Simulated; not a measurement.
# YbOs2Si2, PBE with spin-orbit coupling: a self-consistent calculation at fixed positions

Program: an electronic-structure code (development build), plane waves with its own PAW datasets. The cell is a known structure type with other elements put in, at an estimated volume. It was generated, and needn't be a real material.

## Input

Lengths are in Å, energies in eV and positions fractional. Keys for the starting density, mixing and convergence are left out.

```yaml
crystal:
  lattice:
    - [0.0, 4.090234, 0.0]
    - [4.090234, 0.0, 0.0]
    - [2.045117, 2.045117, -4.79248]
  atoms:
    - { symbol: Yb, position: [0.0, 0.0, 0.0], spin: 1, spin_axis: [0.36536, 0.36536, -0.85617] }
    - { symbol: Os, position: [0.75, 0.25, 0.5], spin: 2, spin_axis: [0.36536, 0.36536, -0.85617] }
    - { symbol: Os, position: [0.25, 0.75, 0.5], spin: 2, spin_axis: [0.36536, 0.36536, -0.85617] }
    - { symbol: Si, position: [0.375, 0.375, 0.25] }
    - { symbol: Si, position: [0.625, 0.625, 0.75] }
kpoints:
  mp_grid: { grid: [5, 5, 4], shift: [0.0, 0.0, 0.0] }
magnetization:
  noncollinear: true
  spin_orbit: true
scf:
  occupations: { method: fermi_dirac, width: 0.02 }
hamiltonian:
  pseudopotentials: { kind: paw_fr }
  xc: pbe
basis:
  ecutwfc: 420
```

## Result

- Free energy: -37913.0950 eV per cell, -7582.6190 eV per atom (its zero depends on the PAW datasets)
- Energy extrapolated to zero smearing: -37913.0904 eV per cell
- Valence electrons: 64
- k-points at the start of the run: 33
- Spin: spinor wavefunctions
- Total spin moment of the cell: about (0.1, 0.1, -0.1) μB

Electrons near each atom are the smooth valence density's integral over a sphere (radii in Å: Yb 1.40, Os 1.40, Si 1.40). The spheres may overlap, only waves up to 11 Å⁻¹ are summed, and the values aren't ionic charges. The spin moments are the program's own, under a smooth weight round each atom that overlaps its neighbours', so an atom can show some of a neighbour's spin and they needn't add up to the total.

| Atom | Electrons | Spin moment (x, y, z), μB |
|---|---|---|
| Yb 1 | 22.06 | 0.04, 0.04, -0.06 |
| Os 2 | 15.22 | 0.00, 0.00, -0.01 |
| Os 3 | 15.22 | 0.00, 0.00, -0.01 |
| Si 4 | 4.27 | 0.00, 0.00, 0.00 |
| Si 5 | 4.27 | 0.00, 0.00, 0.00 |

Long-wave Fourier components of the smooth valence density, as its integral over the cell times exp(-iG·r), in electrons:

| h k l | d, Å | Re | Im |
|---|---|---|---|
| 0 0 1 | 4.793 | -5.26 | 0.00 |
| 0 1 0 | 3.762 | 15.9 | 0.00 |
| 0 1 1 | 3.762 | 15.9 | 0.00 |
| 1 0 0 | 3.762 | 15.9 | 0.00 |
| 1 0 1 | 3.762 | 15.9 | 0.00 |
| 1 1 1 | 2.892 | 0.51 | 0.00 |
| 1 -1 0 | 2.892 | 0.51 | 0.00 |
| 0 1 2 | 2.518 | 15.4 | 0.00 |
| 0 1 -1 | 2.518 | 15.4 | 0.00 |
| 1 0 2 | 2.518 | 15.4 | 0.00 |
| 1 0 -1 | 2.518 | 15.4 | 0.00 |
| 1 1 0 | 2.476 | 28.7 | 0.00 |
| 1 1 2 | 2.476 | 28.7 | 0.00 |
| 1 -1 1 | 2.476 | 28.7 | 0.00 |

This state isn't known to be the ground state.
